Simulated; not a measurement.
# Ca2Ir2N6, a composed functional: a self-consistent calculation at fixed positions

Program: an electronic-structure code (development build), plane waves with its own PAW datasets. The cell is a known structure type with other elements put in, at an estimated volume. It was generated, and needn't be a real material.

## Input

Lengths are in Å, energies in eV and positions fractional. Keys for the starting density, mixing and convergence are left out.

```yaml
crystal:
  lattice:
    - [3.120165, 0.0, 0.0]
    - [1.560082, -4.915306, 0.0]
    - [0.0, 0.0, -7.261281]
  atoms:
    - { symbol: Ca, position: [0.25019, 0.49962, 0.75] }
    - { symbol: Ca, position: [0.74981, 0.50038, 0.25] }
    - { symbol: Ir, position: [0.0, 0.0, 0.0] }
    - { symbol: Ir, position: [0.0, 0.0, 0.5] }
    - { symbol: "N", position: [0.92539, 0.14922, 0.75] }
    - { symbol: "N", position: [0.07461, 0.85078, 0.25] }
    - { symbol: "N", position: [0.62679, 0.74642, 0.94954] }
    - { symbol: "N", position: [0.37321, 0.25358, 0.44954] }
    - { symbol: "N", position: [0.37321, 0.25358, 0.05046] }
    - { symbol: "N", position: [0.62679, 0.74642, 0.55046] }
kpoints:
  mp_grid: { grid: [4, 2, 2], shift: [0, 0, 0] }
magnetization:
  spin_polarized: false
scf:
  occupations: { method: fermi_dirac }
hamiltonian:
  pseudopotentials: { kind: paw }
  xc: { exchange: pbe, correlation: pbe, exx: { coeff: 0.146 } }
basis:
  ecutwfc: 420
```

## Result

The hybrid ran on the mesh above. Its free energy and density were then corrected to a 6×4×3 mesh, by adding the change that a PBE run showed between the two meshes.

- Free energy: -29802.9666 eV per cell, -2980.2967 eV per atom (its zero depends on the PAW datasets)
- Valence electrons: 84
- k-points at the start of the run: 12
- Spin: not polarised

Electrons near each atom are the smooth valence density's integral over a sphere (radii in Å: Ca 1.40, Ir 1.40, N 1.02). The spheres may overlap, only waves up to 11 Å⁻¹ are summed, and the values aren't ionic charges.

| Atom | Electrons |
|---|---|
| Ca 1 | 8.80 |
| Ca 2 | 8.80 |
| Ir 3 | 16.70 |
| Ir 4 | 16.70 |
| N 5 | 4.97 |
| N 6 | 4.97 |
| N 7 | 4.84 |
| N 8 | 4.84 |
| N 9 | 4.84 |
| N 10 | 4.84 |

Long-wave Fourier components of the smooth valence density, as its integral over the cell times exp(-iG·r), in electrons:

| h k l | d, Å | Re | Im |
|---|---|---|---|
| 0 1 0 | 4.915 | 16.2 | 0.00 |
| 0 1 1 | 4.070 | 1.48 | 0.00 |
| 0 1 -1 | 4.070 | -1.48 | 0.00 |
| 0 0 2 | 3.631 | 14.4 | 0.00 |
| 1 0 0 | 2.974 | 15.9 | 0.00 |
| 1 1 0 | 2.974 | 16.0 | 0.00 |
| 0 1 2 | 2.920 | 25.8 | 0.00 |
| 0 1 -2 | 2.920 | 25.8 | 0.00 |
| 1 0 1 | 2.752 | 4.74 | 0.00 |
| 1 0 -1 | 2.752 | -4.74 | 0.00 |
| 1 1 1 | 2.752 | -4.74 | 0.00 |
| 1 1 -1 | 2.752 | 4.74 | 0.00 |
| 0 2 0 | 2.458 | 12.2 | 0.00 |
| 0 2 1 | 2.328 | 4.95 | 0.00 |

This state isn't known to be the ground state.
